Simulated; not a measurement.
# HoB2, a composed functional: a self-consistent calculation at fixed positions

Program: an electronic-structure code (development build), plane waves with its own PAW datasets. The cell is a known structure type with other elements put in, then strained and with its atoms displaced. It was generated, and needn't be a real material.

## Input

Lengths are in Å, energies in eV and positions fractional. Keys for the starting density, mixing and convergence are left out.

```yaml
crystal:
  lattice:
    - [1.554374, 2.703538, -0.002428]
    - [-1.567101, 2.710886, -0.003651]
    - [0.001499, -0.004304, 3.833494]
  atoms:
    - { symbol: Ho, position: [0.017197, 0.051849, 0.985441] }
    - { symbol: B, position: [0.266323, 0.396921, 0.443106] }
    - { symbol: B, position: [0.64456, 0.679819, 0.421225] }
kpoints:
  mp_grid: { grid: [7, 7, 5], shift: [0.5, 0.0, 0.0] }
magnetization:
  spin_polarized: false
scf:
  occupations: { method: fermi_dirac, width: 0.0116 }
  lower_state_search: "off"
hamiltonian:
  pseudopotentials: { kind: paw }
  xc: { exchange: { slater: 0.15, rpbe: 0.85 }, correlation: vwn5 }
basis:
  ecutwfc: 420
```

## Result

- Free energy: -11679.1456 eV per cell, -3893.0485 eV per atom (its zero depends on the PAW datasets)
- Energy extrapolated to zero smearing: -11679.1392 eV per cell
- Valence electrons: 27
- k-points at the start of the run: 123
- Spin: not polarised

Electrons near each atom are the smooth valence density's integral over a sphere (radii in Å: Ho 1.40, B 1.15). The spheres may overlap, only waves up to 11 Å⁻¹ are summed, and the values aren't ionic charges.

| Atom | Electrons |
|---|---|
| Ho 1 | 19.46 |
| B 2 | 3.27 |
| B 3 | 3.29 |

Long-wave Fourier components of the smooth valence density, as the integral over the cell of the density times exp(-iG·r), in electrons:

| h k l | d, Å | Re | Im |
|---|---|---|---|
| 0 0 1 | 3.833 | 12.2 | -0.22 |
| 0 1 0 | 2.710 | 10.4 | -3.66 |
| 1 1 0 | 2.707 | 10.2 | -5.39 |
| 1 0 0 | 2.699 | 11.7 | -1.63 |
| 0 1 -1 | 2.215 | 10.3 | -4.84 |
| 1 1 -1 | 2.214 | 9.89 | -5.61 |
| 0 1 1 | 2.211 | 11.3 | -2.20 |
| 1 1 1 | 2.209 | 10.4 | -3.17 |
| 1 0 -1 | 2.207 | 10.7 | -2.16 |
| 1 0 1 | 2.206 | 10.9 | 0.30 |
| 0 0 2 | 1.917 | 9.19 | 2.27 |
| 0 1 -2 | 1.566 | 5.62 | -3.03 |
| 1 1 -2 | 1.566 | 5.20 | -3.65 |
| 1 2 0 | 1.566 | 4.89 | -4.49 |

This state isn't known to be the ground state. Spin polarisation was switched off, and a magnetic state may lie much lower.
